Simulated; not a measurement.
# Ti6Sb4, PBEsol: a self-consistent calculation at fixed positions

Program: an electronic-structure code (development build), plane waves with its own PAW datasets. The cell is a known structure type with other elements put in, then strained and with its atoms displaced. It was generated, and needn't be a real material.

## Input

Lengths are in Å, energies in eV and positions fractional. Keys for the starting density, mixing and convergence are left out.

```yaml
crystal:
  lattice:
    - [6.450399, -0.043754, 0.133052]
    - [-0.043754, 6.309664, 0.063682]
    - [0.133052, 0.063682, 6.381297]
  atoms:
    - { symbol: Ti, position: [0.034423, 0.494613, 0.46902] }
    - { symbol: Ti, position: [0.980105, 0.512679, 0.013453] }
    - { symbol: Ti, position: [0.511586, 0.008663, 0.514224] }
    - { symbol: Ti, position: [0.024693, 0.982843, 0.496994] }
    - { symbol: Ti, position: [0.506639, 0.008988, 0.033411] }
    - { symbol: Ti, position: [0.491809, 0.520752, 0.018518] }
    - { symbol: Sb, position: [0.251234, 0.236072, 0.210449] }
    - { symbol: Sb, position: [0.213982, 0.721537, 0.739296] }
    - { symbol: Sb, position: [0.782204, 0.737163, 0.290926] }
    - { symbol: Sb, position: [0.759507, 0.242115, 0.757603] }
kpoints:
  mp_grid: { grid: [3, 3, 3], shift: [0.5, 0.0, 0.5] }
magnetization:
  spin_polarized: false
scf:
  occupations: { method: fermi_dirac }
  lower_state_search: "off"
hamiltonian:
  pseudopotentials: { kind: paw }
  xc: pbesol
basis:
  ecutwfc: 420
```

## Result

- Free energy: -40473.8246 eV per cell, -4047.3825 eV per atom (its zero depends on the PAW datasets)
- Energy extrapolated to zero smearing: -40473.6483 eV per cell
- Valence electrons: 132
- k-points at the start of the run: 14
- Spin: not polarised

Electrons near each atom are the smooth valence density's integral over a sphere (radii in Å: Ti 1.40, Sb 1.40). The spheres may overlap, only waves up to 11 Å⁻¹ are summed, and the values aren't ionic charges.

| Atom | Electrons |
|---|---|
| Ti 1 | 10.93 |
| Ti 2 | 10.87 |
| Ti 3 | 10.64 |
| Ti 4 | 10.86 |
| Ti 5 | 10.79 |
| Ti 6 | 10.68 |
| Sb 7 | 13.49 |
| Sb 8 | 13.42 |
| Sb 9 | 13.43 |
| Sb 10 | 13.31 |

Long-wave Fourier components of the smooth valence density, as its integral over the cell times exp(-iG·r), in electrons:

| h k l | d, Å | Re | Im |
|---|---|---|---|
| 1 0 0 | 6.446 | 5.93 | -1.87 |
| 0 0 1 | 6.376 | -0.47 | -4.84 |
| 0 1 0 | 6.308 | -1.57 | 1.64 |
| 1 0 1 | 4.630 | -19.9 | -0.05 |
| 1 -1 0 | 4.541 | -19.1 | -4.00 |
| 0 1 1 | 4.531 | -17.8 | -5.08 |
| 1 1 0 | 4.476 | -19.1 | 7.15 |
| 1 0 -1 | 4.441 | -17.8 | -1.21 |
| 0 1 -1 | 4.439 | -18.2 | -6.68 |
| 1 1 1 | 3.741 | -3.66 | 39.1 |
| 1 -1 1 | 3.725 | -3.84 | -37.9 |
| 1 -1 -1 | 3.674 | 4.28 | 38.0 |
| 1 1 -1 | 3.591 | 2.94 | -44.3 |
| 2 0 0 | 3.223 | 8.48 | -3.78 |

This state isn't known to be the ground state.
